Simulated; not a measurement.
# Au4Br4In4, r2SCAN: a self-consistent calculation at fixed positions

Program: an electronic-structure code (development build), plane waves with its own PAW datasets. The cell is a known structure type with other elements put in, then strained and with its atoms displaced. It was generated, and needn't be a real material.

## Input

Lengths are in Å, energies in eV and positions fractional. Keys for the starting density, mixing and convergence are left out.

```yaml
crystal:
  lattice:
    - [7.335253, -0.304142, 0.23526]
    - [-0.19017, 4.724794, -0.06614]
    - [0.262393, -0.11798, 8.732957]
  atoms:
    - { symbol: Au, position: [0.316895, 0.27774, 0.390784] }
    - { symbol: Au, position: [0.236163, 0.765705, 0.857353] }
    - { symbol: Au, position: [0.774088, 0.236975, 0.132428] }
    - { symbol: Au, position: [0.763848, 0.783509, 0.576845] }
    - { symbol: Br, position: [0.01436, 0.26757, 0.691545] }
    - { symbol: Br, position: [0.465021, 0.764942, 0.153985] }
    - { symbol: Br, position: [0.499952, 0.274438, 0.820974] }
    - { symbol: Br, position: [0.941442, 0.768986, 0.331584] }
    - { symbol: In, position: [0.199143, 0.231492, 0.048537] }
    - { symbol: In, position: [0.339801, 0.799697, 0.572819] }
    - { symbol: In, position: [0.678024, 0.244436, 0.436031] }
    - { symbol: In, position: [0.788347, 0.758995, 0.956523] }
kpoints:
  mp_grid: { grid: [3, 4, 2], shift: [0.0, 0.5, 0.5] }
magnetization:
  spin_polarized: false
scf:
  occupations: { method: fermi_dirac }
  lower_state_search: "off"
hamiltonian:
  pseudopotentials: { kind: paw }
  xc: r2scan
basis:
  ecutwfc: 500
```

## Result

- Free energy: -86274.0376 eV per cell, -7189.5031 eV per atom (its zero depends on the PAW datasets)
- Energy extrapolated to zero smearing: -86273.9694 eV per cell
- Valence electrons: 156
- k-points at the start of the run: 12
- Spin: not polarised

Electrons near each atom are the smooth valence density's integral over a sphere (radii in Å: Au 1.40, Br 1.40, In 1.40). The spheres may overlap, only waves up to 11 Å⁻¹ are summed, and the values aren't ionic charges.

| Atom | Electrons |
|---|---|
| Au 1 | 17.79 |
| Au 2 | 17.84 |
| Au 3 | 17.84 |
| Au 4 | 17.85 |
| Br 5 | 6.03 |
| Br 6 | 6.08 |
| Br 7 | 6.08 |
| Br 8 | 6.16 |
| In 9 | 11.29 |
| In 10 | 11.37 |
| In 11 | 11.43 |
| In 12 | 11.30 |

Long-wave Fourier components of the smooth valence density, as its integral over the cell times exp(-iG·r), in electrons:

| h k l | d, Å | Re | Im |
|---|---|---|---|
| 0 0 1 | 8.718 | -4.31 | -1.12 |
| 1 0 0 | 7.307 | -6.58 | 2.49 |
| 1 0 1 | 5.775 | 22.9 | -0.72 |
| 1 0 -1 | 5.441 | 1.15 | -7.19 |
| 0 1 0 | 4.712 | 8.26 | -0.65 |
| 0 0 2 | 4.359 | 25.1 | 0.99 |
| 0 1 -1 | 4.187 | 34.9 | -3.80 |
| 1 -1 0 | 4.113 | 2.06 | -1.97 |
| 0 1 1 | 4.105 | -35.7 | 0.96 |
| 1 0 2 | 3.847 | 24.4 | 2.46 |
| 1 1 0 | 3.822 | -0.66 | 6.80 |
| 1 -1 1 | 3.801 | -9.75 | 0.02 |
| 2 0 0 | 3.654 | -58.5 | 17.5 |
| 1 0 -2 | 3.648 | -30.4 | 14.0 |

This state isn't known to be the ground state.
